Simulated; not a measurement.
# La4Sn4Au4, a composed functional: a self-consistent calculation at fixed positions

Program: an electronic-structure code (development build), plane waves with its own PAW datasets. The cell is a known structure type with other elements put in, then strained and with its atoms displaced. It was generated, and needn't be a real material.

## Input

Lengths are in Å, energies in eV and positions fractional. Keys for the starting density, mixing and convergence are left out.

```yaml
crystal:
  lattice:
    - [2.254042, 3.912119, 0.041606]
    - [-2.277209, 3.925489, -0.000736]
    - [0.153651, 0.085625, 16.391647]
  atoms:
    - { symbol: La, position: [0.01555, 0.965481, 0.999439] }
    - { symbol: La, position: [0.007092, 0.006409, 0.496756] }
    - { symbol: Sn, position: [0.325171, 0.364894, 0.128393] }
    - { symbol: Sn, position: [0.647778, 0.678212, 0.618403] }
    - { symbol: Sn, position: [0.358373, 0.327934, 0.386401] }
    - { symbol: Sn, position: [0.661307, 0.666378, 0.889047] }
    - { symbol: Au, position: [0.310212, 0.359056, 0.65413] }
    - { symbol: Au, position: [0.659272, 0.678908, 0.160913] }
    - { symbol: Au, position: [0.335254, 0.352232, 0.844058] }
    - { symbol: Au, position: [0.679045, 0.628499, 0.337057] }
    - { symbol: La, position: [0.989574, 0.00682, 0.247036] }
    - { symbol: La, position: [0.986983, 0.006359, 0.745542] }
kpoints:
  mp_grid: { grid: [5, 5, 2], shift: [0.0, 0.5, 0.0] }
magnetization:
  spin_polarized: false
scf:
  occupations: { method: fermi_dirac }
  lower_state_search: "off"
hamiltonian:
  pseudopotentials: { kind: paw }
  xc: { exchange: r2scan, correlation: pbe }
basis:
  ecutwfc: 500
```

## Result

- Free energy: -101864.4633 eV per cell, -8488.7053 eV per atom (its zero depends on the PAW datasets)
- Energy extrapolated to zero smearing: -101864.3538 eV per cell
- Valence electrons: 176
- k-points at the start of the run: 26
- Spin: not polarised

Electrons near each atom are the smooth valence density's integral over a sphere (radii in Å: La 1.40, Sn 1.40, Au 1.40). The spheres may overlap, only waves up to 11 Å⁻¹ are summed, and the values aren't ionic charges.

| Atom | Electrons |
|---|---|
| La 1 | 8.18 |
| La 2 | 8.19 |
| Sn 3 | 12.55 |
| Sn 4 | 12.53 |
| Sn 5 | 12.51 |
| Sn 6 | 12.50 |
| Au 7 | 18.09 |
| Au 8 | 18.14 |
| Au 9 | 18.04 |
| Au 10 | 18.09 |
| La 11 | 8.37 |
| La 12 | 8.29 |

Long-wave Fourier components of the smooth valence density, as the integral over the cell of the density times exp(-iG·r), in electrons:

| h k l | d, Å | Re | Im |
|---|---|---|---|
| 0 0 1 | 16.389 | -0.53 | -1.85 |
| 0 0 2 | 8.194 | -24.4 | -1.04 |
| 0 0 3 | 5.463 | -0.94 | 5.63 |
| 0 0 4 | 4.097 | -53.8 | 6.43 |
| 0 1 0 | 3.933 | -31.2 | 2.57 |
| 1 1 0 | 3.919 | -18.7 | 1.55 |
| 1 0 0 | 3.912 | -25.4 | -0.79 |
| 0 1 -1 | 3.834 | -14.8 | 3.63 |
| 1 0 1 | 3.824 | 19.3 | 1.57 |
| 1 1 1 | 3.820 | -18.6 | 0.55 |
| 0 1 1 | 3.815 | 15.4 | 4.92 |
| 1 1 -1 | 3.802 | 17.8 | 1.76 |
| 1 0 -1 | 3.787 | -19.4 | -0.81 |
| 0 1 -2 | 3.561 | 6.91 | 2.14 |

This state isn't known to be the ground state.
